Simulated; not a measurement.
# Tl2Cl2O8, PBE: a self-consistent calculation at fixed positions

Program: an electronic-structure code (development build), plane waves with its own PAW datasets. The cell is strained, with displaced atoms. It was generated, and needn't be a real material.

## Input

Lengths are in Å, energies in eV and positions fractional. Keys for the starting density, mixing and convergence are left out.

```yaml
crystal:
  lattice:
    - [-7.39145, 3.398528, 3.769778]
    - [3.74677, 0.098986, 3.772883]
    - [3.87237, 3.778431, -0.026613]
  atoms:
    - { symbol: Tl, position: [0.249648, 0.762631, 0.745809] }
    - { symbol: Tl, position: [0.753883, 0.243721, 0.253313] }
    - { symbol: Cl, position: [0.003908, 0.022519, 0.988769] }
    - { symbol: Cl, position: [0.506994, 0.50521, 0.488273] }
    - { symbol: O, position: [0.064656, 0.1902, 0.201729] }
    - { symbol: O, position: [0.558438, 0.683245, 0.691708] }
    - { symbol: O, position: [0.305627, 0.443597, 0.429315] }
    - { symbol: O, position: [0.802576, 0.944118, 0.948386] }
    - { symbol: O, position: [0.053997, 0.187939, 0.685521] }
    - { symbol: O, position: [0.562512, 0.690688, 0.174104] }
    - { symbol: O, position: [0.067331, 0.67534, 0.200522] }
    - { symbol: O, position: [0.564031, 0.17353, 0.688632] }
kpoints:
  mp_grid: { grid: [2, 4, 4], shift: [0.0, 0.0, 0.0] }
magnetization:
  spin_polarized: false
scf:
  occupations: { method: fermi_dirac }
  lower_state_search: "off"
hamiltonian:
  pseudopotentials: { kind: paw }
  xc: pbe
basis:
  ecutwfc: 420
```

## Result

- Free energy: -29564.3402 eV per cell, -2463.6950 eV per atom (its zero depends on the PAW datasets)
- Energy extrapolated to zero smearing: -29564.3383 eV per cell
- Valence electrons: 88
- k-points at the start of the run: 20
- Spin: not polarised

Electrons near each atom are the smooth valence density's integral over a sphere (radii in Å: Tl 1.40, Cl 1.28, O 0.95). The spheres may overlap, only waves up to 11 Å⁻¹ are summed, and the values aren't ionic charges.

| Atom | Electrons |
|---|---|
| Tl 1 | 11.09 |
| Tl 2 | 11.09 |
| Cl 3 | 7.73 |
| Cl 4 | 7.71 |
| O 5 | 5.54 |
| O 6 | 5.53 |
| O 7 | 5.53 |
| O 8 | 5.52 |
| O 9 | 5.66 |
| O 10 | 5.58 |
| O 11 | 5.48 |
| O 12 | 5.57 |

Long-wave Fourier components of the smooth valence density, as its integral over the cell times exp(-iG·r), in electrons:

| h k l | d, Å | Re | Im |
|---|---|---|---|
| 1 0 0 | 8.398 | 0.18 | 0.12 |
| 1 -1 -1 | 4.587 | -0.74 | 1.42 |
| 0 1 0 | 4.522 | 0.98 | -0.51 |
| 0 0 1 | 4.522 | -0.54 | -0.74 |
| 1 0 -1 | 4.419 | 4.01 | 15.4 |
| 0 1 1 | 4.377 | 4.62 | 15.5 |
| 1 -1 0 | 4.222 | 3.46 | 16.5 |
| 2 0 0 | 4.199 | 4.50 | -15.2 |
| 1 1 0 | 3.779 | 24.6 | -1.29 |
| 2 -1 -1 | 3.747 | 22.2 | -0.47 |
| 1 0 1 | 3.653 | 22.2 | 0.12 |
| 2 0 -1 | 3.495 | -0.37 | -0.90 |
| 1 1 1 | 3.426 | 0.77 | 0.03 |
| 2 -1 0 | 3.303 | -1.68 | 0.76 |

This state isn't known to be the ground state.
